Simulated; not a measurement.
# Pb2H4Cl2F2, PBE: a self-consistent calculation at fixed positions

Program: an electronic-structure code (development build), plane waves with its own PAW datasets. The cell is a known structure type with other elements put in, at an estimated volume. It was generated, and needn't be a real material.

## Input

Lengths are in Å, energies in eV and positions fractional. Keys for the starting density, mixing and convergence are left out.

```yaml
crystal:
  lattice:
    - [7.593089, 0.0, 0.0]
    - [0.0, 4.653623, 0.0]
    - [-1.759843, 0.0, 5.351032]
  atoms:
    - { symbol: Pb, position: [0.1916, 0.8602, 0.3506] }
    - { symbol: Pb, position: [0.8084, 0.3602, 0.6494] }
    - { symbol: H, position: [0.15, 0.6089, 0.292] }
    - { symbol: H, position: [0.85, 0.1089, 0.708] }
    - { symbol: H, position: [0.265, 0.894, 0.572] }
    - { symbol: H, position: [0.735, 0.394, 0.428] }
    - { symbol: Cl, position: [0.3661, 0.9939, 0.1699] }
    - { symbol: Cl, position: [0.6339, 0.4939, 0.8301] }
    - { symbol: F, position: [0.014, 0.0425, 0.2628] }
    - { symbol: F, position: [0.986, 0.5425, 0.7372] }
kpoints:
  mp_grid: { grid: [3, 4, 4], shift: [0.5, 0.5, 0.0] }
magnetization:
  spin_polarized: false
scf:
  occupations: { method: fermi_dirac }
  lower_state_search: "off"
hamiltonian:
  pseudopotentials: { kind: paw }
  xc: pbe
basis:
  ecutwfc: 420
```

## Result

- Free energy: -27615.7640 eV per cell, -2761.5764 eV per atom (its zero depends on the PAW datasets)
- Energy extrapolated to zero smearing: -27615.7640 eV per cell
- Valence electrons: 60
- k-points at the start of the run: 14
- Spin: not polarised

Electrons near each atom are the smooth valence density's integral over a sphere (radii in Å: Pb 1.40, H 0.66, Cl 1.28, F 0.96). The spheres may overlap, only waves up to 11 Å⁻¹ are summed, and the values aren't ionic charges.

| Atom | Electrons |
|---|---|
| Pb 1 | 15.27 |
| Pb 2 | 15.27 |
| H 3 | 1.15 |
| H 4 | 1.15 |
| H 5 | 1.19 |
| H 6 | 1.19 |
| Cl 7 | 6.64 |
| Cl 8 | 6.64 |
| F 9 | 7.23 |
| F 10 | 7.23 |

Long-wave Fourier components of the smooth valence density, as its integral over the cell times exp(-iG·r), in electrons:

| h k l | d, Å | Re | Im |
|---|---|---|---|
| 1 0 0 | 7.213 | 14.6 | 0.00 |
| 0 0 1 | 5.351 | -10.6 | 0.00 |
| 1 0 -1 | 5.133 | 16.0 | 0.00 |
| 1 1 0 | 3.910 | 15.3 | -19.3 |
| 1 -1 0 | 3.910 | -15.3 | -19.3 |
| 1 0 1 | 3.771 | -28.9 | 0.00 |
| 2 0 0 | 3.607 | -4.62 | 0.00 |
| 2 0 -1 | 3.548 | 13.1 | 0.00 |
| 0 1 1 | 3.511 | 8.33 | -25.7 |
| 0 1 -1 | 3.511 | -8.33 | 25.7 |
| 1 1 -1 | 3.448 | -9.28 | 12.6 |
| 1 -1 -1 | 3.448 | 9.28 | 12.6 |
| 1 1 1 | 2.930 | -6.43 | -4.81 |
| 1 -1 1 | 2.930 | 6.43 | -4.81 |

This state isn't known to be the ground state.
